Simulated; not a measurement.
# Ga2P2, r2SCAN: a self-consistent calculation at fixed positions

Program: an electronic-structure code (development build), plane waves with its own PAW datasets. The cell is strained, with displaced atoms. It was generated, and needn't be a real material.

## Input

Lengths are in Å, energies in eV and positions fractional. Keys for the starting density, mixing and convergence are left out.

```yaml
crystal:
  lattice:
    - [-2.734129, 5.359684, 2.626854]
    - [2.72732, -0.028868, 2.677781]
    - [2.712779, 2.67633, -0.014326]
  atoms:
    - { symbol: Ga, position: [0.994521, 0.004476, 0.007768] }
    - { symbol: Ga, position: [0.500567, 0.49581, 0.006648] }
    - { symbol: P, position: [0.128693, 0.360464, 0.247169] }
    - { symbol: P, position: [0.619157, 0.847687, 0.262384] }
kpoints:
  mp_grid: { grid: [3, 6, 6], shift: [0.5, 0.0, 0.0] }
magnetization:
  spin_polarized: false
scf:
  occupations: { method: fermi_dirac, width: 0.0179 }
  lower_state_search: "off"
hamiltonian:
  pseudopotentials: { kind: paw }
  xc: r2scan
basis:
  ecutwfc: 500
```

## Result

- Free energy: -9100.7927 eV per cell, -2275.1982 eV per atom (its zero depends on the PAW datasets)
- Energy extrapolated to zero smearing: -9100.7927 eV per cell
- Valence electrons: 36
- k-points at the start of the run: 56
- Spin: not polarised

Electrons near each atom are the smooth valence density's integral over a sphere (radii in Å: Ga 1.40, P 1.39). The spheres may overlap, only waves up to 11 Å⁻¹ are summed, and the values aren't ionic charges.

| Atom | Electrons |
|---|---|
| Ga 1 | 12.39 |
| Ga 2 | 12.47 |
| P 3 | 4.75 |
| P 4 | 4.78 |

Long-wave Fourier components of the smooth valence density, as its integral over the cell times exp(-iG·r), in electrons:

| h k l | d, Å | Re | Im |
|---|---|---|---|
| 1 0 0 | 6.193 | -0.16 | 0.26 |
| 0 1 1 | 3.266 | -0.05 | -0.60 |
| 0 1 0 | 3.248 | -0.13 | -0.41 |
| 1 0 1 | 3.247 | 0.06 | 0.24 |
| 1 -1 0 | 3.136 | 19.1 | 4.28 |
| 0 0 1 | 3.114 | 18.4 | -4.80 |
| 2 0 0 | 3.096 | 18.5 | -3.35 |
| 1 1 1 | 3.091 | 18.0 | 3.35 |
| 1 -1 -1 | 2.722 | 14.3 | 1.34 |
| 2 0 1 | 2.685 | 14.3 | -0.20 |
| 1 1 0 | 2.672 | 14.3 | -0.13 |
| 2 -1 0 | 2.494 | -0.03 | 1.03 |
| 1 0 -1 | 2.473 | 0.08 | 0.24 |
| 2 1 1 | 2.442 | 0.06 | 0.04 |

This state isn't known to be the ground state.
